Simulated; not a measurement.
# F4Cu4O4H4, a composed functional: a self-consistent calculation at fixed positions

Program: an electronic-structure code (development build), plane waves with its own PAW datasets. The cell comes from a database entry, at a slightly scaled volume.

## Input

Lengths are in Å, energies in eV and positions fractional. Keys for the starting density, mixing and convergence are left out.

```yaml
crystal:
  lattice:
    - [5.31508, 0.0, 0.0]
    - [0.0, 6.392935, 0.0]
    - [-1.979654, 0.0, 4.686505]
  atoms:
    - { symbol: F, position: [0.3721, 0.38357, 0.7381] }
    - { symbol: F, position: [0.1279, 0.88357, 0.2619] }
    - { symbol: F, position: [0.6279, 0.61643, 0.2619] }
    - { symbol: F, position: [0.8721, 0.11643, 0.7381] }
    - { symbol: Cu, position: [0.25725, 0.1225, 0.99112] }
    - { symbol: Cu, position: [0.24275, 0.6225, 0.00888] }
    - { symbol: Cu, position: [0.74275, 0.8775, 0.00888] }
    - { symbol: Cu, position: [0.75725, 0.3775, 0.99112] }
    - { symbol: O, position: [0.1611, 0.36452, 0.1783] }
    - { symbol: O, position: [0.3389, 0.86452, 0.8217] }
    - { symbol: O, position: [0.8389, 0.63548, 0.8217] }
    - { symbol: O, position: [0.6611, 0.13548, 0.1783] }
    - { symbol: H, position: [0.208722, 0.370302, 0.383113] }
    - { symbol: H, position: [0.291278, 0.870302, 0.616887] }
    - { symbol: H, position: [0.791278, 0.629698, 0.616887] }
    - { symbol: H, position: [0.708722, 0.129698, 0.383113] }
kpoints:
  mp_grid: { grid: [4, 3, 4], shift: [0.0, 0.5, 0.0] }
magnetization:
  spin_polarized: false
scf:
  occupations: { method: methfessel_paxton, width: 0.02 }
  lower_state_search: "off"
hamiltonian:
  pseudopotentials: { kind: paw }
  xc: { exchange: { b88: 0.82, rpbe: 0.18 }, correlation: pbe }
basis:
  ecutwfc: 420
```

## Result

- Free energy: -32107.0594 eV per cell, -2006.6912 eV per atom (its zero depends on the PAW datasets)
- Energy extrapolated to zero smearing: -32107.0594 eV per cell
- Valence electrons: 132
- k-points at the start of the run: 20
- Spin: not polarised

Electrons near each atom are the smooth valence density's integral over a sphere (radii in Å: F 0.96, Cu 1.40, O 0.95, H 0.66). The spheres may overlap, only waves up to 11 Å⁻¹ are summed, and the values aren't ionic charges.

| Atom | Electrons |
|---|---|
| F 1 | 6.70 |
| F 2 | 6.70 |
| F 3 | 6.70 |
| F 4 | 6.70 |
| Cu 5 | 18.88 |
| Cu 6 | 18.88 |
| Cu 7 | 18.88 |
| Cu 8 | 18.88 |
| O 9 | 5.85 |
| O 10 | 5.85 |
| O 11 | 5.85 |
| O 12 | 5.85 |
| H 13 | 1.04 |
| H 14 | 1.04 |
| H 15 | 1.04 |
| H 16 | 1.04 |

Long-wave Fourier components of the smooth valence density, as its integral over the cell times exp(-iG·r), in electrons:

| h k l | d, Å | Re | Im |
|---|---|---|---|
| 0 0 1 | 4.686 | 72.0 | 0.00 |
| 1 1 0 | 3.887 | 3.05 | 0.00 |
| 1 -1 0 | 3.887 | 3.05 | 0.00 |
| 0 1 1 | 3.780 | 3.78 | 0.00 |
| 0 1 -1 | 3.780 | -3.78 | 0.00 |
| 1 1 -1 | 3.585 | -6.35 | 0.00 |
| 1 -1 -1 | 3.585 | -6.35 | 0.00 |
| 0 2 0 | 3.196 | 1.74 | 0.00 |
| 1 2 0 | 2.677 | -24.5 | 0.00 |
| 1 -2 0 | 2.677 | 24.5 | 0.00 |
| 0 2 1 | 2.641 | 0.70 | 0.00 |
| 0 2 -1 | 2.641 | 0.70 | 0.00 |
| 2 0 -1 | 2.630 | -21.7 | 0.00 |
| 1 1 1 | 2.620 | -4.66 | 0.00 |

This state isn't known to be the ground state.
